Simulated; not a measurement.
# Si4Hf4, r2SCAN: a self-consistent calculation at fixed positions

Program: an electronic-structure code (development build), plane waves with its own PAW datasets. The cell is strained, with displaced atoms. It was generated, and needn't be a real material.

## Input

Lengths are in Å, energies in eV and positions fractional. Keys for the starting density, mixing and convergence are left out.

```yaml
crystal:
  lattice:
    - [7.070707, -0.003161, -0.001479]
    - [-0.001731, 3.853979, -0.003194]
    - [-0.001122, -0.004423, 5.34274]
  atoms:
    - { symbol: Si, position: [0.017698, 0.219069, 0.626183] }
    - { symbol: Si, position: [0.437889, 0.747105, 0.118085] }
    - { symbol: Si, position: [0.557893, 0.329383, 0.880092] }
    - { symbol: Si, position: [0.988045, 0.749307, 0.348509] }
    - { symbol: Hf, position: [0.192699, 0.211584, 0.126933] }
    - { symbol: Hf, position: [0.321575, 0.75721, 0.693873] }
    - { symbol: Hf, position: [0.683803, 0.277722, 0.380976] }
    - { symbol: Hf, position: [0.82929, 0.695901, 0.84645] }
kpoints:
  mp_grid: { grid: [3, 5, 4], shift: [0.0, 0.5, 0.5] }
magnetization:
  spin_polarized: false
scf:
  occupations: { method: cold, width: 0.0612 }
  lower_state_search: "off"
hamiltonian:
  pseudopotentials: { kind: paw }
  xc: r2scan
basis:
  ecutwfc: 500
```

## Result

- Free energy: -65491.9903 eV per cell, -8186.4988 eV per atom (its zero depends on the PAW datasets)
- Energy extrapolated to zero smearing: -65491.9899 eV per cell
- Valence electrons: 120
- k-points at the start of the run: 30
- Spin: not polarised

Electrons near each atom are the smooth valence density's integral over a sphere (radii in Å: Si 1.40, Hf 1.40). The spheres may overlap, only waves up to 11 Å⁻¹ are summed, and the values aren't ionic charges.

| Atom | Electrons |
|---|---|
| Si 1 | 3.77 |
| Si 2 | 3.92 |
| Si 3 | 3.93 |
| Si 4 | 3.66 |
| Hf 5 | 24.13 |
| Hf 6 | 24.10 |
| Hf 7 | 23.91 |
| Hf 8 | 24.13 |

Long-wave Fourier components of the smooth valence density, as its integral over the cell times exp(-iG·r), in electrons:

| h k l | d, Å | Re | Im |
|---|---|---|---|
| 1 0 0 | 7.071 | 0.21 | -1.24 |
| 0 0 1 | 5.343 | 4.83 | 8.02 |
| 1 0 -1 | 4.263 | 13.7 | -10.6 |
| 1 0 1 | 4.262 | 15.2 | -10.9 |
| 0 1 0 | 3.854 | -5.09 | 0.00 |
| 2 0 0 | 3.535 | -44.2 | 4.31 |
| 1 -1 0 | 3.385 | -1.37 | -15.0 |
| 1 1 0 | 3.383 | 2.51 | -12.6 |
| 0 1 -1 | 3.128 | 52.5 | 9.88 |
| 0 1 1 | 3.123 | -50.6 | -0.89 |
| 2 0 -1 | 2.949 | 37.6 | 5.76 |
| 2 0 1 | 2.948 | -42.3 | 4.40 |
| 1 -1 1 | 2.861 | 32.1 | -8.56 |
| 1 1 -1 | 2.860 | -37.0 | -4.95 |

This state isn't known to be the ground state.
